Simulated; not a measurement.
# Se4Li8, a composed functional: a self-consistent calculation at fixed positions

Program: an electronic-structure code (development build), plane waves with its own PAW datasets. The cell is disordered. It was generated, and needn't be a real material.

## Input

Lengths are in Å, energies in eV and positions fractional. Keys for the starting density, mixing and convergence are left out.

```yaml
crystal:
  lattice:
    - [6.059678, -0.5321, 0.370272]
    - [-1.141095, 5.577824, 0.83441]
    - [-0.957965, -0.931304, 6.616642]
  atoms:
    - { symbol: Se, position: [0.794023, 0.266898, 0.27296] }
    - { symbol: Se, position: [0.616084, 0.577555, 0.413474] }
    - { symbol: Se, position: [0.5342, 0.010788, 0.010246] }
    - { symbol: Se, position: [0.122437, 0.870492, 0.639141] }
    - { symbol: Li, position: [0.22133, 0.59865, 0.940523] }
    - { symbol: Li, position: [0.038919, 0.705644, 0.271692] }
    - { symbol: Li, position: [0.712271, 0.889632, 0.705202] }
    - { symbol: Li, position: [0.400229, 0.29827, 0.743029] }
    - { symbol: Li, position: [0.664383, 0.584488, 0.023247] }
    - { symbol: Li, position: [0.061954, 0.051085, 0.984549] }
    - { symbol: Li, position: [0.20491, 0.276658, 0.37388] }
    - { symbol: Li, position: [0.447949, 0.953145, 0.391236] }
kpoints:
  mp_grid: { grid: [3, 3, 3], shift: [0.5, 0.0, 0.5] }
magnetization:
  spin_polarized: false
scf:
  occupations: { method: fermi_dirac }
  lower_state_search: "off"
hamiltonian:
  pseudopotentials: { kind: paw }
  xc: { exchange: r2scan, correlation: pbesol }
basis:
  ecutwfc: 500
```

## Result

- Free energy: -23587.2684 eV per cell, -1965.6057 eV per atom (its zero depends on the PAW datasets)
- Energy extrapolated to zero smearing: -23587.2022 eV per cell
- Valence electrons: 88
- k-points at the start of the run: 14
- Spin: not polarised

Electrons near each atom are the smooth valence density's integral over a sphere (radii in Å: Se 1.40, Li 1.40). The spheres may overlap, only waves up to 11 Å⁻¹ are summed, and the values aren't ionic charges.

| Atom | Electrons |
|---|---|
| Se 1 | 15.11 |
| Se 2 | 15.12 |
| Se 3 | 15.07 |
| Se 4 | 15.08 |
| Li 5 | 2.59 |
| Li 6 | 2.68 |
| Li 7 | 2.67 |
| Li 8 | 2.63 |
| Li 9 | 2.60 |
| Li 10 | 2.55 |
| Li 11 | 2.65 |
| Li 12 | 2.78 |

Long-wave Fourier components of the smooth valence density, as its integral over the cell times exp(-iG·r), in electrons:

| h k l | d, Å | Re | Im |
|---|---|---|---|
| 0 0 1 | 6.733 | -7.06 | -11.9 |
| 1 0 0 | 5.851 | -10.9 | 12.3 |
| 0 1 0 | 5.535 | 10.5 | 3.80 |
| 1 -1 0 | 4.709 | -9.41 | -12.6 |
| 1 0 -1 | 4.559 | -31.5 | -6.85 |
| 0 1 1 | 4.314 | -1.46 | 5.40 |
| 1 0 1 | 4.287 | 13.5 | 6.45 |
| 0 1 -1 | 4.238 | 29.8 | -22.2 |
| 1 -1 -1 | 3.983 | -26.8 | 2.19 |
| 1 -1 1 | 3.745 | -10.2 | 20.7 |
| 1 1 0 | 3.567 | 12.4 | -9.89 |
| 0 0 2 | 3.366 | 3.93 | 4.89 |
| 1 1 -1 | 3.186 | -5.44 | 13.7 |
| 1 1 1 | 3.119 | -30.1 | 9.05 |

This state isn't known to be the ground state.
